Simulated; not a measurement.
# O6Rb2Na4B2, r2SCAN: a self-consistent calculation at fixed positions

Program: an electronic-structure code (development build), plane waves with its own PAW datasets. The cell is strained, with displaced atoms. It was generated, and needn't be a real material.

## Input

Lengths are in Å, energies in eV and positions fractional. Keys for the starting density, mixing and convergence are left out.

```yaml
crystal:
  lattice:
    - [5.983648, -0.024768, -0.043167]
    - [-0.022938, 5.554125, 0.050505]
    - [-0.039057, 0.04934, 5.401073]
  atoms:
    - { symbol: O, position: [0.250393, 0.955446, 0.663341] }
    - { symbol: O, position: [0.264983, 0.537088, 0.657501] }
    - { symbol: O, position: [0.764079, 0.031785, 0.339916] }
    - { symbol: O, position: [0.736079, 0.447955, 0.345249] }
    - { symbol: Rb, position: [0.753529, 0.743078, 0.886809] }
    - { symbol: Rb, position: [0.255191, 0.239148, 0.107261] }
    - { symbol: O, position: [0.253238, 0.756586, 0.036265] }
    - { symbol: O, position: [0.744665, 0.255529, 0.977404] }
    - { symbol: Na, position: [0.471617, 0.758154, 0.371276] }
    - { symbol: Na, position: [0.0248, 0.748507, 0.375488] }
    - { symbol: Na, position: [0.977084, 0.247465, 0.653998] }
    - { symbol: Na, position: [0.530466, 0.248264, 0.619751] }
    - { symbol: B, position: [0.253942, 0.740827, 0.793255] }
    - { symbol: B, position: [0.745106, 0.242301, 0.206773] }
kpoints:
  mp_grid: { grid: [3, 3, 4], shift: [0.0, 0.5, 0.5] }
magnetization:
  spin_polarized: false
scf:
  occupations: { method: fermi_dirac, width: 0.0416 }
  lower_state_search: "off"
hamiltonian:
  pseudopotentials: { kind: paw }
  xc: r2scan
basis:
  ecutwfc: 500
```

## Result

- Free energy: -16248.4825 eV per cell, -1160.6059 eV per atom (its zero depends on the PAW datasets)
- Energy extrapolated to zero smearing: -16248.4825 eV per cell
- Valence electrons: 96
- k-points at the start of the run: 18
- Spin: not polarised

Electrons near each atom are the smooth valence density's integral over a sphere (radii in Å: O 0.95, Rb 1.40, Na 1.40, B 1.15). The spheres may overlap, only waves up to 11 Å⁻¹ are summed, and the values aren't ionic charges.

| Atom | Electrons |
|---|---|
| O 1 | 5.91 |
| O 2 | 5.91 |
| O 3 | 5.91 |
| O 4 | 5.90 |
| Rb 5 | 7.51 |
| Rb 6 | 7.52 |
| O 7 | 5.96 |
| O 8 | 6.04 |
| Na 9 | 8.56 |
| Na 10 | 8.53 |
| Na 11 | 8.50 |
| Na 12 | 8.57 |
| B 13 | 5.79 |
| B 14 | 6.16 |

Long-wave Fourier components of the smooth valence density, as its integral over the cell times exp(-iG·r), in electrons:

| h k l | d, Å | Re | Im |
|---|---|---|---|
| 1 0 0 | 5.983 | -0.99 | 0.00 |
| 0 1 0 | 5.553 | 0.86 | -0.07 |
| 0 0 1 | 5.400 | -11.0 | 0.41 |
| 1 -1 0 | 4.087 | -12.2 | -0.99 |
| 1 1 0 | 4.054 | 14.2 | -0.37 |
| 1 0 -1 | 4.038 | -7.49 | -1.07 |
| 1 0 1 | 3.980 | 9.32 | 0.79 |
| 0 1 1 | 3.907 | 8.97 | -1.73 |
| 0 1 -1 | 3.837 | -8.97 | -0.01 |
| 1 -1 -1 | 3.296 | 3.23 | -0.39 |
| 1 1 1 | 3.248 | -1.90 | -2.21 |
| 1 1 -1 | 3.236 | -4.26 | -1.25 |
| 1 -1 1 | 3.223 | 1.28 | 0.62 |
| 2 0 0 | 2.991 | -13.1 | 0.89 |

This state isn't known to be the ground state.
